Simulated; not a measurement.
# Ca2Sn6, r2SCAN: a self-consistent calculation at fixed positions

Program: an electronic-structure code (development build), plane waves with its own PAW datasets. The cell is strained, with displaced atoms. It was generated, and needn't be a real material.

## Input

Lengths are in Å, energies in eV and positions fractional. Keys for the starting density, mixing and convergence are left out.

```yaml
crystal:
  lattice:
    - [9.42838, -0.01409, 0.005249]
    - [-0.007045, 4.724771, 0.038421]
    - [0.002624, 0.038421, 4.743529]
  atoms:
    - { symbol: Ca, position: [0.994835, 0.987447, 0.009588] }
    - { symbol: Ca, position: [0.503657, 0.987464, 0.99918] }
    - { symbol: Sn, position: [0.993155, 0.501015, 0.504868] }
    - { symbol: Sn, position: [0.483429, 0.492585, 0.513402] }
    - { symbol: Sn, position: [0.247914, 0.012193, 0.513248] }
    - { symbol: Sn, position: [0.748173, 0.004126, 0.495651] }
    - { symbol: Sn, position: [0.256742, 0.493896, 0.980292] }
    - { symbol: Sn, position: [0.747028, 0.512248, 0.985922] }
kpoints:
  mp_grid: { grid: [2, 4, 4], shift: [0.0, 0.5, 0.5] }
magnetization:
  spin_polarized: false
scf:
  occupations: { method: fermi_dirac, width: 0.0129 }
  lower_state_search: "off"
hamiltonian:
  pseudopotentials: { kind: paw }
  xc: r2scan
basis:
  ecutwfc: 500
```

## Result

- Free energy: -39877.9394 eV per cell, -4984.7424 eV per atom (its zero depends on the PAW datasets)
- Energy extrapolated to zero smearing: -39877.9380 eV per cell
- Valence electrons: 104
- k-points at the start of the run: 16
- Spin: not polarised

Electrons near each atom are the smooth valence density's integral over a sphere (radii in Å: Ca 1.40, Sn 1.40). The spheres may overlap, only waves up to 11 Å⁻¹ are summed, and the values aren't ionic charges.

| Atom | Electrons |
|---|---|
| Ca 1 | 8.45 |
| Ca 2 | 8.46 |
| Sn 3 | 12.20 |
| Sn 4 | 12.22 |
| Sn 5 | 12.20 |
| Sn 6 | 12.20 |
| Sn 7 | 12.21 |
| Sn 8 | 12.20 |

Long-wave Fourier components of the smooth valence density, as the integral over the cell of the density times exp(-iG·r), in electrons:

| h k l | d, Å | Re | Im |
|---|---|---|---|
| 1 0 0 | 9.428 | -0.72 | -0.27 |
| 0 0 1 | 4.743 | -6.90 | 3.76 |
| 0 1 0 | 4.724 | -6.87 | 0.06 |
| 2 0 0 | 4.714 | -7.08 | 3.31 |
| 1 0 1 | 4.239 | 0.85 | -0.04 |
| 1 0 -1 | 4.235 | -2.33 | 2.12 |
| 1 -1 0 | 4.229 | 2.38 | 0.53 |
| 1 1 0 | 4.219 | -1.21 | 1.61 |
| 0 1 1 | 3.375 | -5.60 | -0.17 |
| 2 0 1 | 3.345 | -5.66 | -3.34 |
| 2 -1 0 | 3.342 | -5.74 | -4.54 |
| 2 0 -1 | 3.342 | -5.27 | 0.06 |
| 2 1 0 | 3.332 | -5.55 | -2.17 |
| 0 1 -1 | 3.320 | -5.74 | 5.28 |

This state isn't known to be the ground state.
